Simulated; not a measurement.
# Zr2Ta2N2, PBE: a self-consistent calculation at fixed positions

Program: an electronic-structure code (development build), plane waves with its own PAW datasets. The cell is a known structure type with other elements put in, at an estimated volume. It was generated, and needn't be a real material.

## Input

Lengths are in Å, energies in eV and positions fractional. Keys for the starting density, mixing and convergence are left out.

```yaml
crystal:
  lattice:
    - [3.174244, 0.0, 0.0]
    - [0.0, 3.174244, 0.0]
    - [0.0, 0.0, 8.036062]
  atoms:
    - { symbol: Zr, position: [0.0, 0.5, 0.9] }
    - { symbol: Zr, position: [0.5, 0.0, 0.1] }
    - { symbol: Ta, position: [0.0, 0.5, 0.335] }
    - { symbol: Ta, position: [0.5, 0.0, 0.665] }
    - { symbol: "N", position: [0.0, 0.5, 0.617] }
    - { symbol: "N", position: [0.5, 0.0, 0.383] }
kpoints:
  mp_grid: { grid: [6, 6, 3], shift: [0.0, 0.0, 0.5] }
magnetization:
  spin_polarized: false
scf:
  occupations: { method: fermi_dirac }
  lower_state_search: "off"
hamiltonian:
  pseudopotentials: { kind: paw }
  xc: pbe
total_charge: -1
basis:
  ecutwfc: 420
```

## Result

- Free energy: -28984.1352 eV per cell, -4830.6892 eV per atom (its zero depends on the PAW datasets)
- Energy extrapolated to zero smearing: -28984.0890 eV per cell
- Valence electrons: 61
- k-points at the start of the run: 20
- Spin: not polarised

Electrons near each atom are the smooth valence density's integral over a sphere (radii in Å: Zr 1.40, Ta 1.40, N 1.02). The spheres may overlap, only waves up to 11 Å⁻¹ are summed, and the values aren't ionic charges.

| Atom | Electrons |
|---|---|
| Zr 1 | 10.80 |
| Zr 2 | 10.80 |
| Ta 3 | 11.50 |
| Ta 4 | 11.50 |
| N 5 | 5.03 |
| N 6 | 5.03 |

Long-wave Fourier components of the smooth valence density, as its integral over the cell times exp(-iG·r), in electrons:

| h k l | d, Å | Re | Im |
|---|---|---|---|
| 0 0 1 | 8.036 | -1.38 | 0.00 |
| 0 0 2 | 4.018 | -2.70 | 0.00 |
| 0 1 1 | 2.952 | 0.00 | -0.25 |
| 0 1 -1 | 2.952 | 0.00 | 0.25 |
| 1 0 1 | 2.952 | 0.00 | 0.25 |
| 1 0 -1 | 2.952 | 0.00 | -0.25 |
| 0 0 3 | 2.679 | 11.3 | 0.00 |
| 0 1 2 | 2.491 | 0.00 | -12.1 |
| 0 1 -2 | 2.491 | 0.00 | 12.1 |
| 1 0 2 | 2.491 | 0.00 | 12.1 |
| 1 0 -2 | 2.491 | 0.00 | -12.1 |
| 1 1 0 | 2.244 | -21.5 | 0.00 |
| 1 -1 0 | 2.244 | -21.5 | 0.00 |
| 1 1 1 | 2.162 | 1.77 | 0.00 |

This state isn't known to be the ground state.
